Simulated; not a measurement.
# Au3K2, a composed functional: a self-consistent calculation at fixed positions

Program: an electronic-structure code (development build), plane waves with its own PAW datasets. The cell is a slab in vacuum. It was generated, and needn't be a real material.

## Input

Lengths are in Å, energies in eV and positions fractional. Keys for the starting density, mixing and convergence are left out.

```yaml
crystal:
  lattice:
    - [4.777786, 0.0, 0.0]
    - [2.387069, 5.578325, 0.0]
    - [0.0, 0.0, 13.732783]
  atoms:
    - { symbol: Au, position: [0.970386, 0.057612, 0.038684] }
    - { symbol: Au, position: [0.430142, 0.162013, 0.130135] }
    - { symbol: Au, position: [0.302325, 0.408936, 0.301459] }
    - { symbol: K, position: [0.000679, 0.002303, 0.284841] }
    - { symbol: K, position: [0.683562, 0.582521, 0.155105] }
kpoints:
  mp_grid: { grid: [4, 3, 1], shift: [0.5, 0.5, 0.0] }
magnetization:
  spin_polarized: false
scf:
  occupations: { method: fermi_dirac }
  lower_state_search: "off"
hamiltonian:
  pseudopotentials: { kind: paw }
  xc: { exchange: { rpbe: 0.45, pbe: 0.55 }, correlation: pbe }
basis:
  ecutwfc: 420
```

## Result

- Free energy: -42546.7027 eV per cell, -8509.3405 eV per atom (its zero depends on the PAW datasets)
- Energy extrapolated to zero smearing: -42546.6897 eV per cell
- Valence electrons: 75
- k-points at the start of the run: 6
- Spin: not polarised

Electrons near each atom are the smooth valence density's integral over a sphere (radii in Å: Au 1.40, K 1.40). The spheres may overlap, only waves up to 11 Å⁻¹ are summed, and the values aren't ionic charges.

| Atom | Electrons |
|---|---|
| Au 1 | 17.74 |
| Au 2 | 17.83 |
| Au 3 | 17.81 |
| K 4 | 7.85 |
| K 5 | 7.86 |

Long-wave Fourier components of the smooth valence density, as its integral over the cell times exp(-iG·r), in electrons:

| h k l | d, Å | Re | Im |
|---|---|---|---|
| 0 0 1 | 13.733 | 27.9 | -51.1 |
| 0 0 2 | 6.866 | -9.54 | -18.9 |
| 0 1 0 | 5.578 | 11.1 | -25.3 |
| 0 1 1 | 5.168 | 2.95 | -8.86 |
| 0 1 -1 | 5.168 | 36.7 | -11.4 |
| 0 0 3 | 4.578 | 9.69 | -7.40 |
| 1 0 0 | 4.393 | 0.16 | -12.0 |
| 1 1 0 | 4.391 | 4.45 | 13.7 |
| 0 1 2 | 4.330 | 10.8 | -12.6 |
| 0 1 -2 | 4.330 | 25.4 | 15.7 |
| 1 0 1 | 4.184 | -8.75 | 12.7 |
| 1 0 -1 | 4.184 | 16.0 | -0.52 |
| 1 1 1 | 4.183 | 18.5 | -1.97 |
| 1 1 -1 | 4.183 | -8.46 | -8.21 |

This state isn't known to be the ground state.
